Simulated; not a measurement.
# As6Sr2, a composed functional: a self-consistent calculation at fixed positions

Program: an electronic-structure code (development build), plane waves with its own PAW datasets. The cell is a known structure type with other elements put in, at an estimated volume. It was generated, and needn't be a real material.

## Input

Lengths are in Å, energies in eV and positions fractional. Keys for the starting density, mixing and convergence are left out.

```yaml
crystal:
  lattice:
    - [4.845931, 3.839237, 0.0]
    - [4.845931, -3.839237, 0.0]
    - [2.385648, 0.0, -5.499728]
  atoms:
    - { symbol: As, position: [0.0105, 0.0105, 0.6906] }
    - { symbol: As, position: [0.9895, 0.9895, 0.3094] }
    - { symbol: Sr, position: [0.3382, 0.3382, 0.8523] }
    - { symbol: Sr, position: [0.6618, 0.6618, 0.1477] }
    - { symbol: As, position: [0.3964, 0.8844, 0.6795] }
    - { symbol: As, position: [0.1156, 0.6036, 0.3205] }
    - { symbol: As, position: [0.6036, 0.1156, 0.3205] }
    - { symbol: As, position: [0.8844, 0.3964, 0.6795] }
kpoints:
  mp_grid: { grid: [2, 2, 2], shift: [0, 0, 0] }
magnetization:
  spin_polarized: false
scf:
  occupations: { method: fermi_dirac }
hamiltonian:
  pseudopotentials: { kind: paw }
  xc:
    exchange: pbe
    correlation: pbe
    exx: { coeff: 0.108, omega: 0.302 }
basis:
  ecutwfc: 420
```

## Result

The hybrid ran on the mesh above. Its free energy and density were then corrected to a 3×3×4 mesh, by adding the change that a PBE run showed between the two meshes.

- Free energy: -36234.6022 eV per cell, -4529.3253 eV per atom (its zero depends on the PAW datasets)
- Valence electrons: 110
- k-points at the start of the run: 6
- Spin: not polarised

Electrons near each atom are the smooth valence density's integral over a sphere (radii in Å: As 1.40, Sr 1.40). The spheres may overlap, only waves up to 11 Å⁻¹ are summed, and the values aren't ionic charges.

| Atom | Electrons |
|---|---|
| As 1 | 14.32 |
| As 2 | 14.32 |
| Sr 3 | 8.00 |
| Sr 4 | 8.00 |
| As 5 | 14.25 |
| As 6 | 14.25 |
| As 7 | 14.25 |
| As 8 | 14.25 |

Long-wave Fourier components of the smooth valence density, as its integral over the cell times exp(-iG·r), in electrons:

| h k l | d, Å | Re | Im |
|---|---|---|---|
| 1 0 0 | 5.811 | 17.0 | 0.00 |
| 0 1 0 | 5.811 | 17.0 | 0.00 |
| 0 0 1 | 5.500 | -23.0 | 0.00 |
| 1 0 1 | 4.643 | -3.23 | 0.00 |
| 0 1 1 | 4.643 | -3.23 | 0.00 |
| 1 1 0 | 4.446 | 8.98 | 0.00 |
| 1 1 1 | 4.423 | 28.7 | 0.00 |
| 1 -1 0 | 3.839 | -11.4 | 0.00 |
| 1 0 -1 | 3.559 | -18.6 | 0.00 |
| 0 1 -1 | 3.559 | -18.6 | 0.00 |
| 1 -1 1 | 3.148 | 16.1 | 0.00 |
| 1 -1 -1 | 3.148 | 16.1 | 0.00 |
| 1 2 1 | 2.948 | 1.08 | 0.00 |
| 2 1 1 | 2.948 | 1.08 | 0.00 |

This state isn't known to be the ground state.
